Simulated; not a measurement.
# I2CH2, RPBE with spin-orbit coupling: a self-consistent calculation at fixed positions

Program: an electronic-structure code (development build), plane waves with its own PAW datasets. The cell matches entry 2100677 of the Crystallography Open Database, at 1.002 times its volume per atom.

## Input

Lengths are in Å, energies in eV and positions fractional. Keys for the starting density, mixing and convergence are left out.

```yaml
crystal:
  lattice:
    - [-3.658304, 0.0, 2.374486]
    - [3.658304, 0.0, 2.374486]
    - [0.0, 6.540404, 2.374486]
  atoms:
    - { symbol: I, position: [0.10695, 0.10695, 0.272] }
    - { symbol: I, position: [0.37895, 0.37895, 0.728] }
    - { symbol: C, position: [0.99625, 0.99625, 0.0] }
    - { symbol: H, position: [0.76067, 0.98633, 0.0] }
    - { symbol: H, position: [0.98633, 0.76067, 0.0] }
kpoints:
  mp_grid: { grid: [5, 5, 3], shift: [0.5, 0.5, 0.5] }
magnetization:
  noncollinear: true
  spin_orbit: true
scf:
  occupations: { method: fermi_dirac }
hamiltonian:
  pseudopotentials: { kind: paw_fr }
  xc: rpbe
basis:
  ecutwfc: 420
```

## Result

- Free energy: -15333.6750 eV per cell, -3066.7350 eV per atom (its zero depends on the PAW datasets)
- Energy extrapolated to zero smearing: -15333.6750 eV per cell
- Valence electrons: 40
- k-points at the start of the run: 24
- Spin: spinor wavefunctions, with every site's spin moment under 0.01 μB

Electrons near each atom are the smooth valence density's integral over a sphere (radii in Å: I 1.40, C 1.06, H 0.66). The spheres may overlap, only waves up to 11 Å⁻¹ are summed, and the values aren't ionic charges.

| Atom | Electrons |
|---|---|
| I 1 | 15.14 |
| I 2 | 15.14 |
| C 3 | 4.37 |
| H 4 | 0.99 |
| H 5 | 0.99 |

Long-wave Fourier components of the smooth valence density, as its integral over the cell times exp(-iG·r), in electrons:

| h k l | d, Å | Re | Im |
|---|---|---|---|
| 0 0 1 | 6.540 | 1.15 | 0.00 |
| 0 1 0 | 3.811 | 4.29 | -14.9 |
| 0 1 1 | 3.811 | 4.29 | -14.9 |
| 1 0 0 | 3.811 | 4.29 | -14.9 |
| 1 0 1 | 3.811 | 4.29 | -14.9 |
| 1 -1 0 | 3.658 | 26.3 | 0.00 |
| 0 0 2 | 3.270 | -17.2 | 0.00 |
| 1 -1 1 | 3.193 | -0.10 | 0.00 |
| 1 -1 -1 | 3.193 | -0.10 | 0.00 |
| 0 1 2 | 2.941 | 2.17 | 17.4 |
| 0 1 -1 | 2.941 | 2.17 | 17.4 |
| 1 0 2 | 2.941 | 2.17 | 17.4 |
| 1 0 -1 | 2.941 | 2.17 | 17.4 |
| 1 -1 2 | 2.438 | -13.8 | 0.00 |

This state isn't known to be the ground state.
